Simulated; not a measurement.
# O2Na5SNi, PBE: a self-consistent calculation at fixed positions

Program: an electronic-structure code (development build), plane waves with its own PAW datasets. The cell matches entry 1534550 of the Crystallography Open Database, at 1.030 times its volume per atom.

## Input

Lengths are in Å, energies in eV and positions fractional. Keys for the starting density, mixing and convergence are left out.

```yaml
crystal:
  lattice:
    - [4.62703995, 0.0, 0.0]
    - [0.0, 4.62703995, 0.0]
    - [0.0, 0.0, 8.22161827]
  atoms:
    - { symbol: O, position: [0.0, 0.0, 0.2191] }
    - { symbol: O, position: [0.0, 0.0, 0.7809] }
    - { symbol: Na, position: [0.0, 0.5, 0.2575] }
    - { symbol: Na, position: [0.5, 0.0, 0.2575] }
    - { symbol: Na, position: [0.0, 0.5, 0.7425] }
    - { symbol: Na, position: [0.5, 0.0, 0.7425] }
    - { symbol: S, position: [0.5, 0.5, 0.5] }
    - { symbol: Na, position: [0.0, 0.0, 0.5] }
    - { symbol: Ni, position: [0.0, 0.0, 0.0] }
kpoints:
  mp_grid: { grid: [4, 4, 3], shift: [0.0, 0.0, 0.5] }
magnetization:
  spin_polarized: true
scf:
  occupations: { method: fermi_dirac }
hamiltonian:
  pseudopotentials: { kind: paw }
  xc: pbe
basis:
  ecutwfc: 420
```

## Result

- Free energy: -15313.5104 eV per cell, -1701.5012 eV per atom (its zero depends on the PAW datasets)
- Energy extrapolated to zero smearing: -15313.4418 eV per cell
- Valence electrons: 81
- k-points at the start of the run: 12
- Spin: collinear
- Total spin moment of the cell: about 1.0 μB

Electrons near each atom are the smooth valence density's integral over a sphere (radii in Å: O 0.95, Na 1.40, S 1.32, Ni 1.38). The spheres may overlap, only waves up to 11 Å⁻¹ are summed, and the values aren't ionic charges. The spin moments are the program's own, from other spheres that don't overlap.

| Atom | Electrons | Spin moment, μB |
|---|---|---|
| O 1 | 5.65 | 0.10 |
| O 2 | 5.65 | 0.10 |
| Na 3 | 8.35 | 0.00 |
| Na 4 | 8.35 | 0.00 |
| Na 5 | 8.35 | 0.00 |
| Na 6 | 8.35 | 0.00 |
| S 7 | 5.24 | 0.00 |
| Na 8 | 8.34 | 0.00 |
| Ni 9 | 18.08 | 0.77 |

Long-wave Fourier components of the smooth valence density, as its integral over the cell times exp(-iG·r), in electrons:

| h k l | d, Å | Re | Im |
|---|---|---|---|
| 0 0 1 | 8.222 | 3.88 | 0.00 |
| 0 1 0 | 4.627 | 30.0 | 0.00 |
| 1 0 0 | 4.627 | 30.0 | 0.00 |
| 0 0 2 | 4.111 | -12.6 | 0.00 |
| 0 1 1 | 4.032 | 13.9 | 0.00 |
| 0 1 -1 | 4.032 | 13.9 | 0.00 |
| 1 0 1 | 4.032 | 13.9 | 0.00 |
| 1 0 -1 | 4.032 | 13.9 | 0.00 |
| 1 1 0 | 3.272 | 6.04 | 0.00 |
| 1 -1 0 | 3.272 | 6.04 | 0.00 |
| 0 1 2 | 3.073 | 8.99 | 0.00 |
| 0 1 -2 | 3.073 | 8.99 | 0.00 |
| 1 0 2 | 3.073 | 8.99 | 0.00 |
| 1 0 -2 | 3.073 | 8.99 | 0.00 |

This state isn't known to be the ground state.
